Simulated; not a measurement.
# Ag2AsKO4, a composed functional: a self-consistent calculation at fixed positions

Program: an electronic-structure code (development build), plane waves with its own PAW datasets. The cell is a slab in vacuum. It was generated, and needn't be a real material.

## Input

Lengths are in Å, energies in eV and positions fractional. Keys for the starting density, mixing and convergence are left out.

```yaml
crystal:
  lattice:
    - [5.512713, 0.0, 0.0]
    - [-0.871807, 5.45209, 0.0]
    - [0.0, 0.0, 17.145077]
  atoms:
    - { symbol: Ag, position: [0.816119, 0.707483, 0.027731] }
    - { symbol: Ag, position: [0.291872, 0.221158, 0.023193] }
    - { symbol: As, position: [0.308028, 0.663409, 0.135534] }
    - { symbol: K, position: [0.805738, 0.23008, 0.138532] }
    - { symbol: O, position: [0.303848, 0.392149, 0.150657] }
    - { symbol: O, position: [0.420408, 0.814659, 0.216127] }
    - { symbol: O, position: [0.96718, 0.7251, 0.138042] }
    - { symbol: O, position: [0.451527, 0.824373, 0.06656] }
kpoints:
  mp_grid: { grid: [4, 4, 1], shift: [0.0, 0.0, 0.0] }
magnetization:
  spin_polarized: false
scf:
  occupations: { method: fermi_dirac }
  lower_state_search: "off"
hamiltonian:
  pseudopotentials: { kind: paw }
  xc: { exchange: slater, correlation: pbe }
basis:
  ecutwfc: 420
```

## Result

- Free energy: -23202.2078 eV per cell, -2900.2760 eV per atom (its zero depends on the PAW datasets)
- Energy extrapolated to zero smearing: -23202.1355 eV per cell
- Valence electrons: 86
- k-points at the start of the run: 10
- Spin: not polarised

Electrons near each atom are the smooth valence density's integral over a sphere (radii in Å: Ag 1.40, As 1.40, K 1.40, O 0.95). The spheres may overlap, only waves up to 11 Å⁻¹ are summed, and the values aren't ionic charges.

| Atom | Electrons |
|---|---|
| Ag 1 | 17.97 |
| Ag 2 | 17.76 |
| As 3 | 17.40 |
| K 4 | 7.82 |
| O 5 | 5.88 |
| O 6 | 5.60 |
| O 7 | 5.48 |
| O 8 | 5.74 |

Long-wave Fourier components of the smooth valence density, as its integral over the cell times exp(-iG·r), in electrons:

| h k l | d, Å | Re | Im |
|---|---|---|---|
| 0 0 1 | 17.145 | 66.2 | -41.5 |
| 0 0 2 | 8.572 | 26.4 | -51.2 |
| 0 0 3 | 5.715 | 0.81 | -31.7 |
| 0 1 0 | 5.452 | -7.51 | 15.7 |
| 1 0 0 | 5.444 | -6.37 | -14.5 |
| 0 1 1 | 5.196 | 6.17 | 14.8 |
| 0 1 -1 | 5.196 | -16.9 | 3.86 |
| 1 0 1 | 5.188 | -12.6 | -3.45 |
| 1 0 -1 | 5.188 | 7.64 | -14.1 |
| 0 1 2 | 4.601 | 12.6 | 6.13 |
| 0 1 -2 | 4.601 | -11.4 | -9.97 |
| 1 0 2 | 4.595 | -7.47 | 5.33 |
| 1 0 -2 | 4.595 | 13.2 | -1.13 |
| 0 0 4 | 4.286 | 0.86 | -9.58 |

This state isn't known to be the ground state.
